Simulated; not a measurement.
# Se2Gd2, PBE with spin-orbit coupling: a self-consistent calculation at fixed positions

Program: an electronic-structure code (development build), plane waves with its own PAW datasets. The cell is a known structure type with other elements put in, at an estimated volume. It was generated, and needn't be a real material.

## Input

Lengths are in Å, energies in eV and positions fractional. Keys for the starting density, mixing and convergence are left out.

```yaml
crystal:
  lattice:
    - [2.893457, 2.893457, 5.786914]
    - [5.786914, 2.893457, 2.893457]
    - [2.893457, 5.786914, 2.893457]
  atoms:
    - { symbol: Se, position: [0.0, 0.0, 0.0] }
    - { symbol: Se, position: [0.5, 0.5, 0.5] }
    - { symbol: Gd, position: [0.25, 0.25, 0.25], spin: 7, spin_axis: [0.40825, 0.8165, 0.40825] }
    - { symbol: Gd, position: [0.75, 0.75, 0.75], spin: -7, spin_axis: [0.40825, 0.8165, 0.40825] }
kpoints:
  mp_grid: { grid: [5, 5, 5], shift: [0.0, 0.0, 0.0] }
magnetization:
  noncollinear: true
  spin_orbit: true
scf:
  occupations: { method: fermi_dirac }
hamiltonian:
  pseudopotentials: { kind: paw_fr }
  xc: pbe
basis:
  ecutwfc: 420
```

## Result

- Free energy: -29630.7438 eV per cell, -7407.6860 eV per atom (its zero depends on the PAW datasets)
- Energy extrapolated to zero smearing: -29630.6748 eV per cell
- Valence electrons: 68
- k-points at the start of the run: 39
- Spin: spinor wavefunctions
- Total spin moment of the cell: about (0.0, 0.0, 0.0) μB

Electrons near each atom are the smooth valence density's integral over a sphere (radii in Å: Se 1.40, Gd 1.40). The spheres may overlap, only waves up to 11 Å⁻¹ are summed, and the values aren't ionic charges. The spin moments are the program's own, under a smooth weight round each atom that overlaps its neighbours', so an atom can show some of a neighbour's spin and they needn't add up to the total.

| Atom | Electrons | Spin moment (x, y, z), μB |
|---|---|---|
| Se 1 | 15.22 | 0.00, 0.00, 0.00 |
| Se 2 | 15.22 | 0.00, 0.00, 0.00 |
| Gd 3 | 15.76 | 3.69, 3.85, 3.69 |
| Gd 4 | 15.76 | -3.69, -3.85, -3.69 |

Long-wave Fourier components of the smooth valence density, as its integral over the cell times exp(-iG·r), in electrons:

| h k l | d, Å | Re | Im |
|---|---|---|---|
| 2 2 2 | 3.341 | 0.56 | 0.00 |
| 0 1 1 | 3.341 | 0.57 | 0.00 |
| 1 0 1 | 3.341 | 0.57 | 0.00 |
| 1 1 0 | 3.341 | 0.57 | 0.00 |
| 1 1 2 | 2.893 | 41.5 | 0.00 |
| 1 2 1 | 2.893 | 41.5 | 0.00 |
| 2 1 1 | 2.893 | 41.5 | 0.00 |
| 1 0 -1 | 2.046 | 29.4 | 0.00 |
| 0 1 -1 | 2.046 | 29.4 | 0.00 |
| 1 -1 0 | 2.046 | 29.4 | 0.00 |
| 2 3 3 | 2.046 | 29.5 | 0.00 |
| 3 2 3 | 2.046 | 29.5 | 0.00 |
| 3 3 2 | 2.046 | 29.5 | 0.00 |
| 0 0 2 | 1.745 | 3.03 | 0.00 |

This state isn't known to be the ground state.
